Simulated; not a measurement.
# B3La3Pt6, PBE: a self-consistent calculation at fixed positions

Program: an electronic-structure code (development build), plane waves with its own PAW datasets. The cell is strained, with displaced atoms. It was generated, and needn't be a real material.

## Input

Lengths are in Å, energies in eV and positions fractional. Keys for the starting density, mixing and convergence are left out.

```yaml
crystal:
  lattice:
    - [5.517628, 0.014018, 0.01155]
    - [-2.746674, 4.76628, -0.004504]
    - [0.016518, 0.002099, 7.862832]
  atoms:
    - { symbol: B, position: [0.498288, 0.010649, 0.506216] }
    - { symbol: B, position: [0.530983, 0.59001, 0.824471] }
    - { symbol: B, position: [0.992932, 0.535853, 0.172818] }
    - { symbol: La, position: [0.539959, 0.056969, 0.984253] }
    - { symbol: La, position: [0.492738, 0.524591, 0.336408] }
    - { symbol: La, position: [0.001877, 0.505392, 0.649525] }
    - { symbol: Pt, position: [0.130579, 0.330926, 0.992697] }
    - { symbol: Pt, position: [0.872655, 0.146561, 0.329451] }
    - { symbol: Pt, position: [0.693113, 0.802612, 0.644692] }
    - { symbol: Pt, position: [0.858947, 0.711465, 0.994669] }
    - { symbol: Pt, position: [0.143802, 0.877499, 0.326693] }
    - { symbol: Pt, position: [0.419436, 0.223682, 0.69131] }
kpoints:
  mp_grid: { grid: [4, 4, 3], shift: [0.0, 0.0, 0.0] }
magnetization:
  spin_polarized: false
scf:
  occupations: { method: fermi_dirac }
  lower_state_search: "off"
hamiltonian:
  pseudopotentials: { kind: paw }
  xc: pbe
basis:
  ecutwfc: 420
```

## Result

- Free energy: -94363.8545 eV per cell, -7863.6545 eV per atom (its zero depends on the PAW datasets)
- Energy extrapolated to zero smearing: -94363.7838 eV per cell
- Valence electrons: 150
- k-points at the start of the run: 26
- Spin: not polarised

Electrons near each atom are the smooth valence density's integral over a sphere (radii in Å: B 1.15, La 1.40, Pt 1.40). The spheres may overlap, only waves up to 11 Å⁻¹ are summed, and the values aren't ionic charges.

| Atom | Electrons |
|---|---|
| B 1 | 2.99 |
| B 2 | 3.78 |
| B 3 | 3.18 |
| La 4 | 8.38 |
| La 5 | 8.35 |
| La 6 | 8.35 |
| Pt 7 | 17.08 |
| Pt 8 | 17.16 |
| Pt 9 | 17.52 |
| Pt 10 | 17.23 |
| Pt 11 | 17.23 |
| Pt 12 | 17.39 |

Long-wave Fourier components of the smooth valence density, as the integral over the cell of the density times exp(-iG·r), in electrons:

| h k l | d, Å | Re | Im |
|---|---|---|---|
| 0 0 1 | 7.863 | 0.12 | 1.21 |
| 1 0 0 | 4.788 | 11.5 | 8.16 |
| 0 1 0 | 4.773 | 6.56 | -0.27 |
| 1 -1 0 | 4.767 | 16.2 | -1.85 |
| 1 0 1 | 4.096 | 6.98 | -26.5 |
| 1 -1 1 | 4.082 | 7.11 | 8.81 |
| 1 0 -1 | 4.082 | 17.5 | 21.2 |
| 0 1 1 | 4.081 | -11.3 | -12.5 |
| 0 1 -1 | 4.079 | -14.6 | 6.71 |
| 1 -1 -1 | 4.070 | -2.64 | -8.28 |
| 0 0 2 | 3.931 | -0.41 | 3.02 |
| 1 0 2 | 3.044 | 16.7 | 16.5 |
| 1 -1 2 | 3.038 | -1.57 | 3.62 |
| 0 1 2 | 3.035 | -5.06 | 12.3 |

This state isn't known to be the ground state.
